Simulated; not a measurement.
# YAu3, PBEsol: a self-consistent calculation at fixed positions

Program: an electronic-structure code (development build), plane waves with its own PAW datasets. The cell is a known structure type with other elements put in, at an estimated volume, with no exact symmetry. It was generated, and needn't be a real material.

## Input

Lengths are in Å, energies in eV and positions fractional. Keys for the starting density, mixing and convergence are left out.

```yaml
crystal:
  lattice:
    - [4.4219982, 0.00115999, -0.03019241]
    - [0.00115999, 4.42371979, 0.01181555]
    - [-0.03019241, 0.01181555, 4.39093803]
  atoms:
    - { symbol: "Y", position: [0.944723, 0.990626, 0.990544] }
    - { symbol: Au, position: [0.007611, 0.508343, 0.467514] }
    - { symbol: Au, position: [0.524417, 0.025642, 0.460113] }
    - { symbol: Au, position: [0.463591, 0.491423, 0.002272] }
kpoints:
  mp_grid: { grid: [4, 4, 4], shift: [0.5, 0.5, 0.5] }
magnetization:
  spin_polarized: false
scf:
  occupations: { method: fermi_dirac }
  lower_state_search: "off"
hamiltonian:
  pseudopotentials: { kind: paw }
  xc: pbesol
basis:
  ecutwfc: 420
```

## Result

- Free energy: -42818.0217 eV per cell, -10704.5054 eV per atom (its zero depends on the PAW datasets)
- Energy extrapolated to zero smearing: -42817.9596 eV per cell
- Valence electrons: 68
- k-points at the start of the run: 32
- Spin: not polarised

Electrons near each atom are the smooth valence density's integral over a sphere (radii in Å: Y 1.40, Au 1.40). The spheres may overlap, only waves up to 11 Å⁻¹ are summed, and the values aren't ionic charges.

| Atom | Electrons |
|---|---|
| Y 1 | 8.82 |
| Au 2 | 17.78 |
| Au 3 | 17.81 |
| Au 4 | 17.78 |

Long-wave Fourier components of the smooth valence density, as its integral over the cell times exp(-iG·r), in electrons:

| h k l | d, Å | Re | Im |
|---|---|---|---|
| 0 1 0 | 4.424 | -7.87 | -1.98 |
| 1 0 0 | 4.422 | -7.60 | 0.73 |
| 0 0 1 | 4.391 | -6.94 | -6.56 |
| 1 0 -1 | 3.137 | -7.18 | -3.13 |
| 1 1 0 | 3.128 | -6.94 | 10.5 |
| 1 -1 0 | 3.126 | -7.09 | 3.55 |
| 0 1 1 | 3.125 | -6.79 | 0.85 |
| 0 1 -1 | 3.108 | -6.01 | 0.95 |
| 1 0 1 | 3.094 | -6.71 | -1.19 |
| 1 -1 -1 | 2.563 | 33.3 | -1.56 |
| 1 1 -1 | 2.555 | 31.3 | -3.96 |
| 1 1 1 | 2.541 | 32.9 | 4.92 |
| 1 -1 1 | 2.531 | 32.7 | 7.54 |
| 0 2 0 | 2.212 | 27.6 | -2.18 |

This state isn't known to be the ground state.
